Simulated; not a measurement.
# Tb4Hg4, a composed functional: a self-consistent calculation at fixed positions

Program: an electronic-structure code (development build), plane waves with its own PAW datasets. The cell is strained, with displaced atoms. It was generated, and needn't be a real material.

## Input

Lengths are in Å, energies in eV and positions fractional. Keys for the starting density, mixing and convergence are left out.

```yaml
crystal:
  lattice:
    - [6.892702, 0.120476, 0.098049]
    - [0.120476, 7.546852, -0.230967]
    - [0.049024, -0.115484, 3.642911]
  atoms:
    - { symbol: Tb, position: [0.261688, 0.246199, 0.444748] }
    - { symbol: Tb, position: [0.247637, 0.723909, 0.509596] }
    - { symbol: Tb, position: [0.72646, 0.236644, 0.479588] }
    - { symbol: Tb, position: [0.743266, 0.748659, 0.476783] }
    - { symbol: Hg, position: [0.997419, 0.993367, 0.984224] }
    - { symbol: Hg, position: [0.020535, 0.514211, 0.997885] }
    - { symbol: Hg, position: [0.461263, 0.995594, 4.8e-05] }
    - { symbol: Hg, position: [0.501832, 0.504738, 0.035414] }
kpoints:
  mp_grid: { grid: [3, 3, 5], shift: [0.0, 0.0, 0.0] }
magnetization:
  spin_polarized: false
scf:
  occupations: { method: fermi_dirac }
  lower_state_search: "off"
hamiltonian:
  pseudopotentials: { kind: paw }
  xc: { exchange: slater, correlation: lda }
basis:
  ecutwfc: 420
```

## Result

- Free energy: -93010.7258 eV per cell, -11626.3407 eV per atom (its zero depends on the PAW datasets)
- Energy extrapolated to zero smearing: -93009.1105 eV per cell
- Valence electrons: 156
- k-points at the start of the run: 23
- Spin: not polarised

Electrons near each atom are the smooth valence density's integral over a sphere (radii in Å: Tb 1.40, Hg 1.40). The spheres may overlap, only waves up to 11 Å⁻¹ are summed, and the values aren't ionic charges.

| Atom | Electrons |
|---|---|
| Tb 1 | 17.00 |
| Tb 2 | 17.02 |
| Tb 3 | 16.91 |
| Tb 4 | 16.93 |
| Hg 5 | 18.72 |
| Hg 6 | 18.76 |
| Hg 7 | 18.79 |
| Hg 8 | 18.81 |

Long-wave Fourier components of the smooth valence density, as its integral over the cell times exp(-iG·r), in electrons:

| h k l | d, Å | Re | Im |
|---|---|---|---|
| 0 1 0 | 7.532 | -1.05 | 3.31 |
| 1 0 0 | 6.888 | -3.83 | -6.38 |
| 1 1 0 | 5.173 | 0.35 | 5.81 |
| 1 -1 0 | 4.997 | 0.52 | -2.72 |
| 0 2 0 | 3.766 | 5.13 | -9.01 |
| 0 0 1 | 3.636 | 5.09 | -8.96 |
| 2 0 0 | 3.444 | 2.93 | -0.23 |
| 0 1 -1 | 3.359 | 5.96 | -1.87 |
| 1 2 0 | 3.354 | 0.70 | -5.87 |
| 1 -2 0 | 3.257 | 5.62 | -4.04 |
| 1 0 1 | 3.255 | 3.51 | 0.15 |
| 0 1 1 | 3.197 | -3.53 | 5.60 |
| 1 0 -1 | 3.178 | 3.57 | -9.88 |
| 2 1 0 | 3.174 | -0.46 | 11.9 |

This state isn't known to be the ground state.
